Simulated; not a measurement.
# Nb4Ir4Ge4, LDA: a self-consistent calculation at fixed positions

Program: an electronic-structure code (development build), plane waves with its own PAW datasets. The cell is strained, with displaced atoms. It was generated, and needn't be a real material.

## Input

Lengths are in Å, energies in eV and positions fractional. Keys for the starting density, mixing and convergence are left out.

```yaml
crystal:
  lattice:
    - [6.41272, -0.081497, 0.00524]
    - [-0.049141, 3.830613, 0.058288]
    - [0.006016, 0.110989, 7.223277]
  atoms:
    - { symbol: Nb, position: [0.004072, 0.255538, 0.71918] }
    - { symbol: Nb, position: [0.51696, 0.719001, 0.168045] }
    - { symbol: Nb, position: [0.447248, 0.251235, 0.848984] }
    - { symbol: Nb, position: [0.020861, 0.748492, 0.343646] }
    - { symbol: Ir, position: [0.370572, 0.251866, 0.435096] }
    - { symbol: Ir, position: [0.11713, 0.69486, 0.9252] }
    - { symbol: Ir, position: [0.866257, 0.273489, 0.067955] }
    - { symbol: Ir, position: [0.628368, 0.738846, 0.55989] }
    - { symbol: Ge, position: [0.728875, 0.200222, 0.379152] }
    - { symbol: Ge, position: [0.756393, 0.745624, 0.878942] }
    - { symbol: Ge, position: [0.231205, 0.277985, 0.122037] }
    - { symbol: Ge, position: [0.261185, 0.715064, 0.622432] }
kpoints:
  mp_grid: { grid: [3, 5, 3], shift: [0.5, 0.0, 0.5] }
magnetization:
  spin_polarized: false
scf:
  occupations: { method: gaussian, width: 0.0276 }
hamiltonian:
  pseudopotentials: { kind: paw }
  xc: lda
basis:
  ecutwfc: 420
```

## Result

- Free energy: -81289.6910 eV per cell, -6774.1409 eV per atom (its zero depends on the PAW datasets)
- Energy extrapolated to zero smearing: -81289.6901 eV per cell
- Valence electrons: 176
- k-points at the start of the run: 23
- Spin: not polarised

Electrons near each atom are the smooth valence density's integral over a sphere (radii in Å: Nb 1.40, Ir 1.40, Ge 1.40). The spheres may overlap, only waves up to 11 Å⁻¹ are summed, and the values aren't ionic charges.

| Atom | Electrons |
|---|---|
| Nb 1 | 11.71 |
| Nb 2 | 11.47 |
| Nb 3 | 11.51 |
| Nb 4 | 11.38 |
| Ir 5 | 16.46 |
| Ir 6 | 16.81 |
| Ir 7 | 16.56 |
| Ir 8 | 16.42 |
| Ge 9 | 14.01 |
| Ge 10 | 13.93 |
| Ge 11 | 14.14 |
| Ge 12 | 14.09 |

Long-wave Fourier components of the smooth valence density, as the integral over the cell of the density times exp(-iG·r), in electrons:

| h k l | d, Å | Re | Im |
|---|---|---|---|
| 0 0 1 | 7.221 | 3.02 | 1.24 |
| 1 0 0 | 6.411 | 0.41 | -3.13 |
| 1 0 1 | 4.800 | 23.7 | 3.93 |
| 1 0 -1 | 4.789 | 16.7 | -2.91 |
| 0 1 0 | 3.828 | -10.3 | -0.36 |
| 0 0 2 | 3.610 | 15.5 | 6.30 |
| 0 1 1 | 3.426 | -26.1 | -7.37 |
| 0 1 -1 | 3.340 | 12.2 | -1.39 |
| 1 -1 0 | 3.325 | 1.45 | 7.72 |
| 1 1 0 | 3.251 | -6.41 | 7.43 |
| 2 0 0 | 3.206 | -13.5 | -2.10 |
| 1 0 2 | 3.149 | -18.4 | 5.38 |
| 1 0 -2 | 3.143 | 9.09 | -0.34 |
| 1 -1 -1 | 3.049 | 1.12 | 0.84 |

This state isn't known to be the ground state.
